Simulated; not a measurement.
# AsBO4, RPBE: a self-consistent calculation at fixed positions

Program: an electronic-structure code (development build), plane waves with its own PAW datasets. The cell is a known structure type with other elements put in, at an estimated volume. It was generated, and needn't be a real material.

## Input

Lengths are in Å, energies in eV and positions fractional. Keys for the starting density, mixing and convergence are left out.

```yaml
crystal:
  lattice:
    - [0.0, 4.449399, 0.0]
    - [4.449399, 0.0, 0.0]
    - [2.224699, 2.224699, -3.409973]
  atoms:
    - { symbol: As, position: [0.0, 0.0, 0.0] }
    - { symbol: B, position: [0.75, 0.25, 0.5] }
    - { symbol: O, position: [0.391, 0.269, 0.738] }
    - { symbol: O, position: [0.731, 0.129, 0.262] }
    - { symbol: O, position: [0.871, 0.993, 0.738] }
    - { symbol: O, position: [0.007, 0.609, 0.262] }
kpoints:
  mp_grid: { grid: [5, 5, 5], shift: [0.0, 0.0, 0.0] }
magnetization:
  spin_polarized: false
scf:
  occupations: { method: gaussian, width: 0.0748 }
  lower_state_search: "off"
hamiltonian:
  pseudopotentials: { kind: paw }
  xc: rpbe
basis:
  ecutwfc: 420
```

## Result

- Free energy: -7294.5959 eV per cell, -1215.7660 eV per atom (its zero depends on the PAW datasets)
- Energy extrapolated to zero smearing: -7294.5959 eV per cell
- Valence electrons: 42
- k-points at the start of the run: 21
- Spin: not polarised

Electrons near each atom are the smooth valence density's integral over a sphere (radii in Å: As 1.40, B 1.15, O 0.95). The spheres may overlap, only waves up to 11 Å⁻¹ are summed, and the values aren't ionic charges.

| Atom | Electrons |
|---|---|
| As 1 | 18.51 |
| B 2 | 4.91 |
| O 3 | 6.07 |
| O 4 | 6.07 |
| O 5 | 6.07 |
| O 6 | 6.07 |

Long-wave Fourier components of the smooth valence density, as its integral over the cell times exp(-iG·r), in electrons:

| h k l | d, Å | Re | Im |
|---|---|---|---|
| 0 1 0 | 3.727 | 14.9 | -6.70 |
| 1 0 0 | 3.727 | 14.9 | 6.70 |
| 0 1 1 | 3.727 | 14.9 | 6.70 |
| 1 0 1 | 3.727 | 14.9 | -6.70 |
| 0 0 1 | 3.410 | 7.73 | 0.00 |
| 1 -1 0 | 3.146 | 8.12 | 0.00 |
| 1 1 1 | 3.146 | 8.12 | 0.00 |
| 1 1 0 | 2.312 | 8.86 | 11.2 |
| 1 -1 1 | 2.312 | 8.86 | 11.2 |
| 1 -1 -1 | 2.312 | 8.86 | -11.2 |
| 1 1 2 | 2.312 | 8.86 | -11.2 |
| 0 2 1 | 2.225 | 0.46 | 0.00 |
| 2 0 1 | 2.225 | 0.46 | 0.00 |
| 0 1 -1 | 2.024 | 4.37 | -2.38 |

This state isn't known to be the ground state.
